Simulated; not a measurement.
# La8O8Se6, r2SCAN: a self-consistent calculation at fixed positions

Program: an electronic-structure code (development build), plane waves with its own PAW datasets. The cell is strained, with displaced atoms. It was generated, and needn't be a real material.

## Input

Lengths are in Å, energies in eV and positions fractional. Keys for the starting density, mixing and convergence are left out.

```yaml
crystal:
  lattice:
    - [-0.012841, -0.003056, 8.34921]
    - [-0.04305, -8.687111, 0.003201]
    - [6.765062, 0.032393, 2.076944]
  atoms:
    - { symbol: La, position: [0.487949, 0.506705, 0.036812] }
    - { symbol: La, position: [0.994038, 0.496309, 0.037903] }
    - { symbol: O, position: [0.18763, 0.496761, 0.243156] }
    - { symbol: O, position: [0.686432, 0.495009, 0.238095] }
    - { symbol: Se, position: [0.35053, 0.001058, 0.619919] }
    - { symbol: Se, position: [0.847251, 0.997624, 0.626057] }
    - { symbol: Se, position: [0.329674, 0.647165, 0.722661] }
    - { symbol: Se, position: [0.826036, 0.644492, 0.702682] }
    - { symbol: Se, position: [0.32089, 0.356573, 0.722137] }
    - { symbol: Se, position: [0.82104, 0.359065, 0.720503] }
    - { symbol: La, position: [0.161574, 0.771067, 0.366551] }
    - { symbol: La, position: [0.654824, 0.757691, 0.373407] }
    - { symbol: La, position: [0.157504, 0.234856, 0.361675] }
    - { symbol: La, position: [0.657451, 0.236473, 0.370482] }
    - { symbol: La, position: [0.001047, 0.996899, 0.984071] }
    - { symbol: La, position: [0.49295, 0.007227, 0.011845] }
    - { symbol: O, position: [0.460559, 0.749462, 0.17921] }
    - { symbol: O, position: [0.95948, 0.756221, 0.182485] }
    - { symbol: O, position: [0.458483, 0.245686, 0.175694] }
    - { symbol: O, position: [0.956779, 0.249123, 0.187613] }
    - { symbol: O, position: [0.206851, 0.002536, 0.17198] }
    - { symbol: O, position: [0.702789, 0.006024, 0.169557] }
kpoints:
  mp_grid: { grid: [3, 2, 3], shift: [0.0, 0.5, 0.5] }
magnetization:
  spin_polarized: false
scf:
  occupations: { method: fermi_dirac }
  lower_state_search: "off"
hamiltonian:
  pseudopotentials: { kind: paw }
  xc: r2scan
basis:
  ecutwfc: 500
```

## Result

- Free energy: -87582.2694 eV per cell, -3981.0122 eV per atom (its zero depends on the PAW datasets)
- Energy extrapolated to zero smearing: -87582.2694 eV per cell
- Valence electrons: 232
- k-points at the start of the run: 9
- Spin: not polarised

Electrons near each atom are the smooth valence density's integral over a sphere (radii in Å: La 1.40, O 0.95, Se 1.40). The spheres may overlap, only waves up to 11 Å⁻¹ are summed, and the values aren't ionic charges.

| Atom | Electrons |
|---|---|
| La 1 | 8.19 |
| La 2 | 8.16 |
| O 3 | 5.67 |
| O 4 | 5.67 |
| Se 5 | 15.05 |
| Se 6 | 15.05 |
| Se 7 | 15.02 |
| Se 8 | 15.03 |
| Se 9 | 15.02 |
| Se 10 | 15.04 |
| La 11 | 8.14 |
| La 12 | 8.12 |
| La 13 | 8.18 |
| La 14 | 8.14 |
| La 15 | 8.09 |
| La 16 | 8.22 |
| O 17 | 5.72 |
| O 18 | 5.68 |
| O 19 | 5.71 |
| O 20 | 5.70 |
| O 21 | 5.74 |
| O 22 | 5.70 |

Long-wave Fourier components of the smooth valence density, as the integral over the cell of the density times exp(-iG·r), in electrons:

| h k l | d, Å | Re | Im |
|---|---|---|---|
| 0 1 0 | 8.687 | -3.35 | -0.17 |
| 1 0 0 | 7.985 | -1.07 | -0.62 |
| 0 0 1 | 6.768 | -6.72 | 6.08 |
| 1 0 1 | 6.119 | -1.50 | -1.66 |
| 1 1 0 | 5.889 | 0.10 | -1.26 |
| 1 -1 0 | 5.868 | 0.15 | -0.66 |
| 0 1 -1 | 5.365 | -8.68 | 9.78 |
| 0 1 1 | 5.314 | -10.7 | -13.2 |
| 1 -1 1 | 5.017 | -1.05 | 3.08 |
| 1 1 1 | 4.988 | 1.00 | 2.13 |
| 1 0 -1 | 4.549 | 0.03 | -2.75 |
| 0 2 0 | 4.343 | 14.4 | -0.03 |
| 1 1 -1 | 4.044 | 2.41 | 0.38 |
| 1 -1 -1 | 4.016 | 0.08 | 0.22 |

This state isn't known to be the ground state.
